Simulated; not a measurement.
# Se2Cr2, LDA with spin-orbit coupling: a self-consistent calculation at fixed positions

Program: an electronic-structure code (development build), plane waves with its own PAW datasets. The cell is a known structure type with other elements put in, at an estimated volume. It was generated, and needn't be a real material.

## Input

Lengths are in Å, energies in eV and positions fractional. Keys for the starting density, mixing and convergence are left out.

```yaml
crystal:
  lattice:
    - [0.0, 2.794513, 2.794513]
    - [5.589026, 0.0, 5.589026]
    - [2.794513, 2.794513, 0.0]
  atoms:
    - { symbol: Se, position: [0.0, 0.0, 0.0] }
    - { symbol: Se, position: [0.0, 0.5, 0.0] }
    - { symbol: Cr, position: [0.25, 0.125, 0.25], spin: 3, spin_axis: [0.70711, 0.70711, 0.0] }
    - { symbol: Cr, position: [0.25, 0.625, 0.25], spin: -3, spin_axis: [0.70711, 0.70711, 0.0] }
kpoints:
  mp_grid: { grid: [6, 3, 6], shift: [0.0, 0.5, 0.0] }
magnetization:
  noncollinear: true
  spin_orbit: true
scf:
  occupations: { method: methfessel_paxton, width: 0.0144 }
hamiltonian:
  pseudopotentials: { kind: paw_fr }
  xc: lda
basis:
  ecutwfc: 420
```

## Result

- Free energy: -17412.5781 eV per cell, -4353.1445 eV per atom (its zero depends on the PAW datasets)
- Energy extrapolated to zero smearing: -17412.5781 eV per cell
- Valence electrons: 60
- k-points at the start of the run: 108 (the crystal's symmetry wasn't imposed)
- Spin: spinor wavefunctions
- Total spin moment of the cell: about (0.0, 0.0, 0.0) μB

Electrons near each atom are the smooth valence density's integral over a sphere (radii in Å: Se 1.40, Cr 1.40). The spheres may overlap, only waves up to 11 Å⁻¹ are summed, and the values aren't ionic charges. The spin moments are the program's own, under a smooth weight round each atom that overlaps its neighbours', so an atom can show some of a neighbour's spin and they needn't add up to the total.

| Atom | Electrons | Spin moment (x, y, z), μB |
|---|---|---|
| Se 1 | 15.25 | 0.02, 0.02, 0.00 |
| Se 2 | 15.25 | -0.02, -0.02, 0.00 |
| Cr 3 | 13.31 | 2.01, 2.01, 0.00 |
| Cr 4 | 13.31 | -2.01, -2.01, 0.00 |

Long-wave Fourier components of the smooth valence density, as the integral over the cell of the density times exp(-iG·r), in electrons:

| h k l | d, Å | Re | Im |
|---|---|---|---|
| 0 0 1 | 3.227 | 22.8 | -19.6 |
| 0 2 0 | 3.227 | 22.8 | -19.6 |
| 1 0 0 | 3.227 | 22.8 | -19.6 |
| 1 2 1 | 3.227 | 22.8 | 19.6 |
| 0 2 1 | 2.795 | 2.88 | -0.02 |
| 1 0 1 | 2.795 | 2.88 | 0.02 |
| 1 2 0 | 2.795 | 2.88 | -0.02 |
| 0 2 -1 | 1.976 | 28.5 | 0.00 |
| 1 0 -1 | 1.976 | 28.6 | 0.00 |
| 1 2 2 | 1.976 | 28.6 | 0.00 |
| 1 4 1 | 1.976 | 28.5 | 0.00 |
| 1 -2 0 | 1.976 | 28.5 | 0.00 |
| 2 2 1 | 1.976 | 28.6 | 0.00 |
| 0 2 2 | 1.685 | 12.8 | 10.8 |

A later search on this cell and these settings reached a state 5.0 meV per atom lower, so the state above isn't the ground state.
